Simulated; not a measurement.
# NdF3Rb, PBE: a self-consistent calculation at fixed positions

Program: an electronic-structure code (development build), plane waves with its own PAW datasets. The cell is a known structure type with other elements put in, at an estimated volume. It was generated, and needn't be a real material.

## Input

Lengths are in Å, energies in eV and positions fractional. Keys for the starting density, mixing and convergence are left out.

```yaml
crystal:
  lattice:
    - [4.94357918, 0.0, 0.0]
    - [0.0, 4.94357918, 0.0]
    - [0.0, 0.0, 4.94357918]
  atoms:
    - { symbol: Nd, position: [0.0, 0.0, 0.0], spin: 3.0 }
    - { symbol: F, position: [0.5, 0.0, 0.0] }
    - { symbol: F, position: [0.0, 0.5, 0.0] }
    - { symbol: F, position: [0.0, 0.0, 0.5] }
    - { symbol: Rb, position: [0.5, 0.5, 0.5] }
kpoints:
  mp_grid: { grid: [4, 4, 4], shift: [0.5, 0.5, 0.5] }
magnetization:
  spin_polarized: true
scf:
  occupations: { method: gaussian, width: 0.0109 }
hamiltonian:
  pseudopotentials: { kind: paw }
  xc: pbe
basis:
  ecutwfc: 420
```

## Result

- Free energy: -13031.0867 eV per cell, -2606.2173 eV per atom (its zero depends on the PAW datasets)
- Energy extrapolated to zero smearing: -13031.0863 eV per cell
- Valence electrons: 44
- k-points at the start of the run: 32 (the crystal's symmetry wasn't imposed)
- Spin: collinear
- Total spin moment of the cell: about 3.8 μB

Electrons near each atom are the smooth valence density's integral over a sphere (radii in Å: Nd 1.40, F 0.96, Rb 1.40). The spheres may overlap, only waves up to 11 Å⁻¹ are summed, and the values aren't ionic charges. The spin moments are the program's own, from other spheres that don't overlap.

| Atom | Electrons | Spin moment, μB |
|---|---|---|
| Nd 1 | 11.58 | 3.52 |
| F 2 | 6.68 | 0.00 |
| F 3 | 6.68 | 0.00 |
| F 4 | 6.68 | 0.00 |
| Rb 5 | 7.42 | 0.01 |

Long-wave Fourier components of the smooth valence density, as its integral over the cell times exp(-iG·r), in electrons:

| h k l | d, Å | Re | Im |
|---|---|---|---|
| 0 0 1 | 4.944 | 10.3 | 0.00 |
| 0 1 0 | 4.944 | 10.3 | 0.00 |
| 1 0 0 | 4.944 | 10.3 | 0.00 |
| 0 1 1 | 3.496 | 6.88 | 0.00 |
| 0 1 -1 | 3.496 | 6.90 | 0.00 |
| 1 0 1 | 3.496 | 6.88 | 0.00 |
| 1 0 -1 | 3.496 | 6.90 | 0.00 |
| 1 1 0 | 3.496 | 6.88 | 0.00 |
| 1 -1 0 | 3.496 | 6.90 | 0.00 |
| 1 1 1 | 2.854 | -13.7 | 0.00 |
| 1 1 -1 | 2.854 | -13.7 | 0.00 |
| 1 -1 1 | 2.854 | -13.7 | 0.00 |
| 1 -1 -1 | 2.854 | -13.7 | 0.00 |
| 0 0 2 | 2.472 | 23.0 | 0.00 |

This state isn't known to be the ground state. An open f shell has many self-consistent states, and a run often ends in a higher one.
